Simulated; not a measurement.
# Pt2In2B2, LDA: a self-consistent calculation at fixed positions

Program: an electronic-structure code (development build), plane waves with its own PAW datasets. The cell is a known structure type with other elements put in, at an estimated volume. It was generated, and needn't be a real material.

## Input

Lengths are in Å, energies in eV and positions fractional. Keys for the starting density, mixing and convergence are left out.

```yaml
crystal:
  lattice:
    - [3.48223, 0.0, 0.0]
    - [1.741115, -7.562396, 0.0]
    - [0.0, 0.0, -3.373899]
  atoms:
    - { symbol: Pt, position: [0.91002, 0.17996, 0.75] }
    - { symbol: Pt, position: [0.08998, 0.82004, 0.25] }
    - { symbol: In, position: [0.30058, 0.39884, 0.25] }
    - { symbol: In, position: [0.69942, 0.60116, 0.75] }
    - { symbol: B, position: [0.4645, 0.071, 0.25] }
    - { symbol: B, position: [0.5355, 0.929, 0.75] }
kpoints:
  mp_grid: { grid: [5, 3, 5], shift: [0.5, 0.0, 0.0] }
magnetization:
  spin_polarized: false
scf:
  occupations: { method: fermi_dirac }
  lower_state_search: "off"
hamiltonian:
  pseudopotentials: { kind: paw }
  xc: lda
basis:
  ecutwfc: 420
```

## Result

- Free energy: -35700.6962 eV per cell, -5950.1160 eV per atom (its zero depends on the PAW datasets)
- Energy extrapolated to zero smearing: -35700.6431 eV per cell
- Valence electrons: 68
- k-points at the start of the run: 24
- Spin: not polarised

Electrons near each atom are the smooth valence density's integral over a sphere (radii in Å: Pt 1.40, In 1.40, B 1.15). The spheres may overlap, only waves up to 11 Å⁻¹ are summed, and the values aren't ionic charges.

| Atom | Electrons |
|---|---|
| Pt 1 | 16.91 |
| Pt 2 | 16.91 |
| In 3 | 11.68 |
| In 4 | 11.68 |
| B 5 | 2.58 |
| B 6 | 2.58 |

Long-wave Fourier components of the smooth valence density, as its integral over the cell times exp(-iG·r), in electrons:

| h k l | d, Å | Re | Im |
|---|---|---|---|
| 0 1 0 | 7.562 | -0.06 | 0.00 |
| 0 2 0 | 3.781 | -9.02 | 0.00 |
| 1 0 0 | 3.393 | 12.1 | 0.00 |
| 1 1 0 | 3.393 | 12.1 | 0.00 |
| 0 1 1 | 3.081 | 9.84 | 0.00 |
| 0 1 -1 | 3.081 | -9.84 | 0.00 |
| 1 2 0 | 2.865 | 7.23 | 0.00 |
| 1 -1 0 | 2.865 | 7.23 | 0.00 |
| 0 3 0 | 2.521 | -12.8 | 0.00 |
| 0 2 1 | 2.517 | 24.5 | 0.00 |
| 0 2 -1 | 2.517 | -24.5 | 0.00 |
| 1 0 1 | 2.393 | -20.7 | 0.00 |
| 1 0 -1 | 2.393 | 20.7 | 0.00 |
| 1 1 1 | 2.393 | 20.7 | 0.00 |

This state isn't known to be the ground state.
